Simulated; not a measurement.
# La2Ni2Pb6, a composed functional: a self-consistent calculation at fixed positions

Program: an electronic-structure code (development build), plane waves with its own PAW datasets. The cell is a known structure type with other elements put in, at an estimated volume. It was generated, and needn't be a real material.

## Input

Lengths are in Å, energies in eV and positions fractional. Keys for the starting density, mixing and convergence are left out.

```yaml
crystal:
  lattice:
    - [3.435796, 1.983658, 5.50273]
    - [-3.435796, 1.983658, 5.50273]
    - [0.0, -3.967316, 5.50273]
  atoms:
    - { symbol: La, position: [0.25, 0.25, 0.25] }
    - { symbol: La, position: [0.75, 0.75, 0.75] }
    - { symbol: Ni, position: [0.0, 0.0, 0.0] }
    - { symbol: Ni, position: [0.5, 0.5, 0.5] }
    - { symbol: Pb, position: [0.7968, 0.7032, 0.25] }
    - { symbol: Pb, position: [0.25, 0.7968, 0.7032] }
    - { symbol: Pb, position: [0.7032, 0.25, 0.7968] }
    - { symbol: Pb, position: [0.2032, 0.2968, 0.75] }
    - { symbol: Pb, position: [0.75, 0.2032, 0.2968] }
    - { symbol: Pb, position: [0.2968, 0.75, 0.2032] }
kpoints:
  mp_grid: { grid: [3, 3, 3], shift: [0.5, 0.5, 0.5] }
magnetization:
  spin_polarized: false
scf:
  occupations: { method: fermi_dirac }
  lower_state_search: "off"
hamiltonian:
  pseudopotentials: { kind: paw }
  xc: { exchange: r2scan, correlation: pbesol }
basis:
  ecutwfc: 500
```

## Result

- Free energy: -95860.7385 eV per cell, -9586.0738 eV per atom (its zero depends on the PAW datasets)
- Energy extrapolated to zero smearing: -95860.6208 eV per cell
- Valence electrons: 142
- k-points at the start of the run: 6
- Spin: not polarised

Electrons near each atom are the smooth valence density's integral over a sphere (radii in Å: La 1.40, Ni 1.38, Pb 1.40). The spheres may overlap, only waves up to 11 Å⁻¹ are summed, and the values aren't ionic charges.

| Atom | Electrons |
|---|---|
| La 1 | 8.31 |
| La 2 | 8.31 |
| Ni 3 | 18.39 |
| Ni 4 | 18.39 |
| Pb 5 | 12.30 |
| Pb 6 | 12.30 |
| Pb 7 | 12.30 |
| Pb 8 | 12.30 |
| Pb 9 | 12.30 |
| Pb 10 | 12.30 |

Long-wave Fourier components of the smooth valence density, as its integral over the cell times exp(-iG·r), in electrons:

| h k l | d, Å | Re | Im |
|---|---|---|---|
| 0 1 1 | 4.827 | 37.6 | 0.00 |
| 1 0 1 | 4.827 | 37.6 | 0.00 |
| 1 1 0 | 4.827 | 37.6 | 0.00 |
| 1 -1 0 | 3.436 | 20.3 | 0.00 |
| 0 1 -1 | 3.436 | 20.3 | 0.00 |
| 1 0 -1 | 3.436 | 20.3 | 0.00 |
| 1 2 1 | 3.391 | 23.0 | 0.00 |
| 2 1 1 | 3.391 | 23.0 | 0.00 |
| 1 1 2 | 3.391 | 23.0 | 0.00 |
| 0 2 1 | 2.914 | -16.6 | 0.00 |
| 2 0 1 | 2.914 | 16.6 | 0.00 |
| 0 1 2 | 2.914 | 16.6 | 0.00 |
| 1 0 2 | 2.914 | -16.6 | 0.00 |
| 1 2 0 | 2.914 | 16.6 | 0.00 |

This state isn't known to be the ground state.
